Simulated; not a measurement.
# S6Tl4Ge2, revPBE: a self-consistent calculation at fixed positions

Program: an electronic-structure code (development build), plane waves with its own PAW datasets. The cell is a known structure type with other elements put in, then strained and with its atoms displaced. It was generated, and needn't be a real material.

## Input

Lengths are in Å, energies in eV and positions fractional. Keys for the starting density, mixing and convergence are left out.

```yaml
crystal:
  lattice:
    - [0.052792, 3.825347, 0.006378]
    - [11.274611, -1.75407, 0.03886]
    - [0.483334, -0.005087, -7.263394]
  atoms:
    - { symbol: S, position: [0.104189, 0.175435, 0.983488] }
    - { symbol: S, position: [0.912626, 0.822702, 0.017668] }
    - { symbol: Tl, position: [0.506162, 0.011323, 0.745998] }
    - { symbol: Tl, position: [0.490755, 0.987874, 0.255293] }
    - { symbol: Tl, position: [0.328727, 0.668101, 0.792484] }
    - { symbol: Tl, position: [0.657143, 0.329087, 0.210552] }
    - { symbol: Ge, position: [0.151672, 0.298516, 0.71777] }
    - { symbol: Ge, position: [0.846209, 0.702937, 0.276059] }
    - { symbol: S, position: [0.085263, 0.181483, 0.477592] }
    - { symbol: S, position: [0.913434, 0.822316, 0.526729] }
    - { symbol: S, position: [0.71609, 0.424439, 0.713693] }
    - { symbol: S, position: [0.274601, 0.57436, 0.295179] }
kpoints:
  mp_grid: { grid: [5, 2, 3], shift: [0.0, 0.0, 0.5] }
magnetization:
  spin_polarized: false
scf:
  occupations: { method: fermi_dirac }
  lower_state_search: "off"
hamiltonian:
  pseudopotentials: { kind: paw }
  xc: revpbe
basis:
  ecutwfc: 420
```

## Result

- Free energy: -59849.0982 eV per cell, -4987.4249 eV per atom (its zero depends on the PAW datasets)
- Energy extrapolated to zero smearing: -59849.0898 eV per cell
- Valence electrons: 116
- k-points at the start of the run: 16
- Spin: not polarised

Electrons near each atom are the smooth valence density's integral over a sphere (radii in Å: S 1.32, Tl 1.40, Ge 1.40). The spheres may overlap, only waves up to 11 Å⁻¹ are summed, and the values aren't ionic charges.

| Atom | Electrons |
|---|---|
| S 1 | 5.24 |
| S 2 | 5.28 |
| Tl 3 | 11.16 |
| Tl 4 | 11.16 |
| Tl 5 | 11.15 |
| Tl 6 | 11.15 |
| Ge 7 | 13.01 |
| Ge 8 | 12.99 |
| S 9 | 5.27 |
| S 10 | 5.23 |
| S 11 | 5.25 |
| S 12 | 5.24 |

Long-wave Fourier components of the smooth valence density, as the integral over the cell of the density times exp(-iG·r), in electrons:

| h k l | d, Å | Re | Im |
|---|---|---|---|
| 0 1 0 | 11.276 | 4.47 | -0.08 |
| 0 0 1 | 7.265 | -2.13 | 0.03 |
| 0 1 1 | 6.290 | 10.9 | 0.36 |
| 0 1 -1 | 5.940 | -9.96 | 0.72 |
| 0 2 0 | 5.638 | -16.8 | 0.21 |
| 0 2 1 | 4.596 | -1.74 | -0.04 |
| 0 2 -1 | 4.325 | 0.40 | -0.94 |
| 1 0 0 | 3.788 | -2.64 | -0.79 |
| 0 3 0 | 3.759 | 34.8 | 0.46 |
| 1 -1 0 | 3.753 | -2.19 | -0.60 |
| 0 0 2 | 3.633 | -42.5 | -0.27 |
| 0 1 2 | 3.523 | -5.06 | -0.33 |
| 1 1 0 | 3.448 | -17.0 | 0.78 |
| 0 3 1 | 3.427 | -1.19 | -0.53 |

This state isn't known to be the ground state.
